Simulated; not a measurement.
# Ho3Ag3Ga3, PBE: a self-consistent calculation at fixed positions

Program: an electronic-structure code (development build), plane waves with its own PAW datasets. The cell is a known structure type with other elements put in, then strained and with its atoms displaced. It was generated, and needn't be a real material.

## Input

Lengths are in Å, energies in eV and positions fractional. Keys for the starting density, mixing and convergence are left out.

```yaml
crystal:
  lattice:
    - [6.988314, 0.132676, 0.064695]
    - [-3.379256, 5.87779, -0.169691]
    - [0.038229, -0.093713, 4.198966]
  atoms:
    - { symbol: Ho, position: [0.434067, 0.984711, 0.9776] }
    - { symbol: Ho, position: [0.632788, 0.599183, 0.043438] }
    - { symbol: Ho, position: [0.997423, 0.439875, 0.042926] }
    - { symbol: Ag, position: [0.756615, 0.977381, 0.54518] }
    - { symbol: Ag, position: [0.216162, 0.244225, 0.533765] }
    - { symbol: Ag, position: [0.996912, 0.720622, 0.566203] }
    - { symbol: Ga, position: [0.693754, 0.343317, 0.450534] }
    - { symbol: Ga, position: [0.354598, 0.629883, 0.576554] }
    - { symbol: Ga, position: [0.968911, 0.000227, 0.967987] }
kpoints:
  mp_grid: { grid: [3, 3, 4], shift: [0.0, 0.0, 0.5] }
magnetization:
  spin_polarized: false
scf:
  occupations: { method: fermi_dirac }
  lower_state_search: "off"
hamiltonian:
  pseudopotentials: { kind: paw }
  xc: pbe
basis:
  ecutwfc: 420
```

## Result

- Free energy: -68072.5543 eV per cell, -7563.6171 eV per atom (its zero depends on the PAW datasets)
- Energy extrapolated to zero smearing: -68071.5628 eV per cell
- Valence electrons: 159
- k-points at the start of the run: 18
- Spin: not polarised

Electrons near each atom are the smooth valence density's integral over a sphere (radii in Å: Ho 1.40, Ag 1.40, Ga 1.40). The spheres may overlap, only waves up to 11 Å⁻¹ are summed, and the values aren't ionic charges.

| Atom | Electrons |
|---|---|
| Ho 1 | 19.00 |
| Ho 2 | 19.16 |
| Ho 3 | 19.15 |
| Ag 4 | 18.36 |
| Ag 5 | 18.25 |
| Ag 6 | 18.34 |
| Ga 7 | 12.40 |
| Ga 8 | 12.40 |
| Ga 9 | 12.44 |

Long-wave Fourier components of the smooth valence density, as its integral over the cell times exp(-iG·r), in electrons:

| h k l | d, Å | Re | Im |
|---|---|---|---|
| 1 0 0 | 6.125 | 10.8 | 11.3 |
| 0 1 0 | 5.936 | -2.29 | 6.59 |
| 1 -1 0 | 5.920 | 3.03 | 4.23 |
| 0 0 1 | 4.195 | -4.81 | 10.9 |
| 0 1 -1 | 3.503 | 7.45 | -7.40 |
| 1 1 0 | 3.502 | -13.8 | -3.20 |
| 2 -1 0 | 3.492 | 6.53 | 0.67 |
| 1 -1 1 | 3.489 | -15.8 | -1.21 |
| 1 0 -1 | 3.471 | -15.7 | 1.28 |
| 1 0 1 | 3.451 | 1.97 | 8.00 |
| 1 -2 0 | 3.387 | -0.01 | 8.25 |
| 1 -1 -1 | 3.361 | -5.60 | -7.94 |
| 0 1 1 | 3.354 | -9.03 | 17.3 |
| 2 0 0 | 3.062 | 9.16 | -0.39 |

This state isn't known to be the ground state.
